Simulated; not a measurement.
# Ir9Ce3, PBE: a self-consistent calculation at fixed positions

Program: an electronic-structure code (development build), plane waves with its own PAW datasets. The cell matches entry 1533608 of the Crystallography Open Database, at 1.033 times its volume per atom.

## Input

Lengths are in Å, energies in eV and positions fractional. Keys for the starting density, mixing and convergence are left out.

```yaml
crystal:
  lattice:
    - [2.673618, 4.630837, 0.0]
    - [-2.673618, 4.630837, 0.0]
    - [0.0, -3.087225, 8.834563]
  atoms:
    - { symbol: Ir, position: [0.58319, 0.08136, 0.24774] }
    - { symbol: Ir, position: [0.58319, 0.58319, 0.24774] }
    - { symbol: Ir, position: [0.08136, 0.58319, 0.24774] }
    - { symbol: Ir, position: [0.41681, 0.91864, 0.75226] }
    - { symbol: Ir, position: [0.91864, 0.41681, 0.75226] }
    - { symbol: Ir, position: [0.41681, 0.41681, 0.75226] }
    - { symbol: Ir, position: [0.33332, 0.33332, 0.99996] }
    - { symbol: Ir, position: [0.66668, 0.66668, 4.0e-05] }
    - { symbol: Ce, position: [0.13933, 0.13933, 0.41799] }
    - { symbol: Ce, position: [0.86067, 0.86067, 0.58201] }
    - { symbol: Ce, position: [0.0, 0.0, 0.0] }
    - { symbol: Ir, position: [0.5, 0.5, 0.5] }
kpoints:
  mp_grid: { grid: [4, 4, 2], shift: [0.5, 0.5, 0.0] }
magnetization:
  spin_polarized: false
scf:
  occupations: { method: fermi_dirac }
  lower_state_search: "off"
hamiltonian:
  pseudopotentials: { kind: paw }
  xc: pbe
basis:
  ecutwfc: 420
```

## Result

- Free energy: -127151.9577 eV per cell, -10595.9965 eV per atom (its zero depends on the PAW datasets)
- Energy extrapolated to zero smearing: -127151.6963 eV per cell
- Valence electrons: 189
- k-points at the start of the run: 12
- Spin: not polarised

Electrons near each atom are the smooth valence density's integral over a sphere (radii in Å: Ir 1.40, Ce 1.40). The spheres may overlap, only waves up to 11 Å⁻¹ are summed, and the values aren't ionic charges.

| Atom | Electrons |
|---|---|
| Ir 1 | 16.12 |
| Ir 2 | 16.12 |
| Ir 3 | 16.12 |
| Ir 4 | 16.12 |
| Ir 5 | 16.12 |
| Ir 6 | 16.12 |
| Ir 7 | 16.06 |
| Ir 8 | 16.06 |
| Ce 9 | 9.42 |
| Ce 10 | 9.42 |
| Ce 11 | 9.33 |
| Ir 12 | 16.06 |

Long-wave Fourier components of the smooth valence density, as its integral over the cell times exp(-iG·r), in electrons:

| h k l | d, Å | Re | Im |
|---|---|---|---|
| 0 0 1 | 8.835 | 9.40 | 0.00 |
| 1 0 0 | 4.562 | -32.1 | 0.00 |
| 1 1 -1 | 4.562 | -32.1 | 0.00 |
| 0 1 0 | 4.562 | -32.1 | 0.00 |
| 0 0 2 | 4.417 | -24.1 | 0.00 |
| 1 0 -1 | 4.372 | -8.88 | 0.00 |
| 0 1 -1 | 4.372 | -8.88 | 0.00 |
| 1 1 0 | 4.372 | -8.88 | 0.00 |
| 1 0 1 | 3.796 | 6.42 | 0.00 |
| 0 1 1 | 3.796 | 6.42 | 0.00 |
| 1 1 -2 | 3.796 | 6.42 | 0.00 |
| 1 0 -2 | 3.487 | -1.62 | 0.00 |
| 0 1 -2 | 3.487 | -1.62 | 0.00 |
| 1 1 1 | 3.487 | -1.63 | 0.00 |

This state isn't known to be the ground state.
